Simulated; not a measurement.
# Y2Pt6Ag2Ba2, a composed functional: a self-consistent calculation at fixed positions

Program: an electronic-structure code (development build), plane waves with its own PAW datasets. The cell is a slab in vacuum. It was generated, and needn't be a real material.

## Input

Lengths are in Å, energies in eV and positions fractional. Keys for the starting density, mixing and convergence are left out.

```yaml
crystal:
  lattice:
    - [3.904394, 0.0, 0.0]
    - [1.988894, 6.383492, 0.0]
    - [0.0, 0.0, 16.902457]
  atoms:
    - { symbol: "Y", position: [0.006429, 0.003865, 0.087821] }
    - { symbol: "Y", position: [0.965156, 0.049738, 0.378807] }
    - { symbol: Pt, position: [0.633445, 0.733579, 0.061677] }
    - { symbol: Pt, position: [0.366629, 0.310021, 0.350832] }
    - { symbol: Pt, position: [0.370164, 0.278402, 0.114637] }
    - { symbol: Pt, position: [0.601446, 0.771788, 0.406533] }
    - { symbol: Ag, position: [0.514254, 0.996949, 0.529728] }
    - { symbol: Ag, position: [0.463654, 0.087304, 0.232346] }
    - { symbol: Pt, position: [0.070847, 0.873493, 0.235561] }
    - { symbol: Pt, position: [0.890472, 0.215267, 0.523515] }
    - { symbol: Ba, position: [0.207712, 0.548225, 0.52711] }
    - { symbol: Ba, position: [0.705484, 0.52609, 0.232563] }
kpoints:
  mp_grid: { grid: [5, 3, 1], shift: [0.5, 0.5, 0.0] }
magnetization:
  spin_polarized: false
scf:
  occupations: { method: fermi_dirac }
  lower_state_search: "off"
hamiltonian:
  pseudopotentials: { kind: paw }
  xc: { exchange: { pbe: 0.81, slater: 0.19 }, correlation: pbe }
basis:
  ecutwfc: 420
```

## Result

- Free energy: -109277.2916 eV per cell, -9106.4410 eV per atom (its zero depends on the PAW datasets)
- Energy extrapolated to zero smearing: -109277.2492 eV per cell
- Valence electrons: 188
- k-points at the start of the run: 8
- Spin: not polarised

Electrons near each atom are the smooth valence density's integral over a sphere (radii in Å: Y 1.40, Pt 1.40, Ag 1.40, Ba 1.40). The spheres may overlap, only waves up to 11 Å⁻¹ are summed, and the values aren't ionic charges.

| Atom | Electrons |
|---|---|
| Y 1 | 9.24 |
| Y 2 | 9.38 |
| Pt 3 | 16.92 |
| Pt 4 | 17.17 |
| Pt 5 | 17.15 |
| Pt 6 | 17.06 |
| Ag 7 | 18.46 |
| Ag 8 | 18.85 |
| Pt 9 | 17.37 |
| Pt 10 | 17.26 |
| Ba 11 | 7.48 |
| Ba 12 | 7.52 |

Long-wave Fourier components of the smooth valence density, as its integral over the cell times exp(-iG·r), in electrons:

| h k l | d, Å | Re | Im |
|---|---|---|---|
| 0 0 1 | 16.902 | -34.8 | -93.5 |
| 0 0 2 | 8.451 | 19.1 | -18.9 |
| 0 1 0 | 6.383 | 41.3 | -11.2 |
| 0 1 1 | 5.972 | -15.9 | -6.65 |
| 0 1 -1 | 5.972 | -8.13 | 33.5 |
| 0 0 3 | 5.634 | -26.5 | -6.09 |
| 0 1 2 | 5.094 | -5.81 | -4.32 |
| 0 1 -2 | 5.094 | 5.29 | 11.1 |
| 0 0 4 | 4.226 | 13.0 | -28.4 |
| 0 1 3 | 4.224 | -4.97 | 26.0 |
| 0 1 -3 | 4.224 | -26.6 | -1.70 |
| 1 1 0 | 3.740 | -23.2 | 4.09 |
| 1 0 0 | 3.728 | -30.5 | 0.18 |
| 1 1 1 | 3.651 | 12.4 | 12.3 |

This state isn't known to be the ground state.
